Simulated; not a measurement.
# Eu2Si4Y4, PBE: a self-consistent calculation at fixed positions

Program: an electronic-structure code (development build), plane waves with its own PAW datasets. The cell is a known structure type with other elements put in, at an estimated volume. It was generated, and needn't be a real material.

## Input

Lengths are in Å, energies in eV and positions fractional. Keys for the starting density, mixing and convergence are left out.

```yaml
crystal:
  lattice:
    - [0.0, 8.7488252, 0.0]
    - [4.3744126, 0.0, 0.0]
    - [2.18720581, 2.18720581, -5.42667669]
  atoms:
    - { symbol: Eu, position: [0.0, 0.0, 0.0] }
    - { symbol: Eu, position: [0.5, 0.0, 0.0] }
    - { symbol: Si, position: [0.18695, 0.3739, 0.2522] }
    - { symbol: Si, position: [0.68695, 0.3739, 0.2522] }
    - { symbol: Si, position: [0.31305, 0.6261, 0.7478] }
    - { symbol: Si, position: [0.81305, 0.6261, 0.7478] }
    - { symbol: "Y", position: [0.375, 0.25, 0.5] }
    - { symbol: "Y", position: [0.875, 0.25, 0.5] }
    - { symbol: "Y", position: [0.125, 0.75, 0.5] }
    - { symbol: "Y", position: [0.625, 0.75, 0.5] }
kpoints:
  mp_grid: { grid: [3, 5, 4], shift: [0.0, 0.5, 0.0] }
magnetization:
  spin_polarized: true
scf:
  occupations: { method: fermi_dirac, width: 0.0362 }
hamiltonian:
  pseudopotentials: { kind: paw }
  xc: pbe
basis:
  ecutwfc: 420
```

## Result

- Free energy: -35469.0470 eV per cell, -3546.9047 eV per atom (its zero depends on the PAW datasets)
- Energy extrapolated to zero smearing: -35469.0328 eV per cell
- Valence electrons: 94
- k-points at the start of the run: 31
- Spin: collinear
- Total spin moment of the cell: about 13.6 μB

Electrons near each atom are the smooth valence density's integral over a sphere (radii in Å: Eu 1.40, Si 1.40, Y 1.40). The spheres may overlap, only waves up to 11 Å⁻¹ are summed, and the values aren't ionic charges. The spin moments are the program's own, from other spheres that don't overlap.

| Atom | Electrons | Spin moment, μB |
|---|---|---|
| Eu 1 | 14.81 | 6.73 |
| Eu 2 | 14.81 | 6.73 |
| Si 3 | 3.70 | -0.05 |
| Si 4 | 3.70 | -0.05 |
| Si 5 | 3.70 | -0.05 |
| Si 6 | 3.70 | -0.05 |
| Y 7 | 9.45 | -0.01 |
| Y 8 | 9.45 | -0.01 |
| Y 9 | 9.45 | -0.01 |
| Y 10 | 9.45 | -0.01 |

Long-wave Fourier components of the smooth valence density, as its integral over the cell times exp(-iG·r), in electrons:

| h k l | d, Å | Re | Im |
|---|---|---|---|
| 0 0 1 | 5.427 | -6.65 | 0.00 |
| 2 0 0 | 4.057 | 18.2 | 0.00 |
| 0 1 0 | 4.057 | 18.2 | 0.00 |
| 0 1 1 | 4.057 | 18.2 | 0.00 |
| 2 0 1 | 4.057 | 18.2 | 0.00 |
| 2 1 1 | 3.093 | 2.90 | 0.00 |
| 2 -1 0 | 3.093 | 2.89 | 0.00 |
| 2 0 -1 | 2.788 | 21.0 | 0.00 |
| 0 1 2 | 2.788 | 21.0 | 0.00 |
| 0 1 -1 | 2.788 | 21.0 | 0.00 |
| 2 0 2 | 2.788 | 21.0 | 0.00 |
| 0 0 2 | 2.713 | 32.9 | 0.00 |
| 2 1 0 | 2.687 | 35.6 | 0.00 |
| 2 -1 -1 | 2.687 | 35.6 | 0.00 |

This state isn't known to be the ground state.
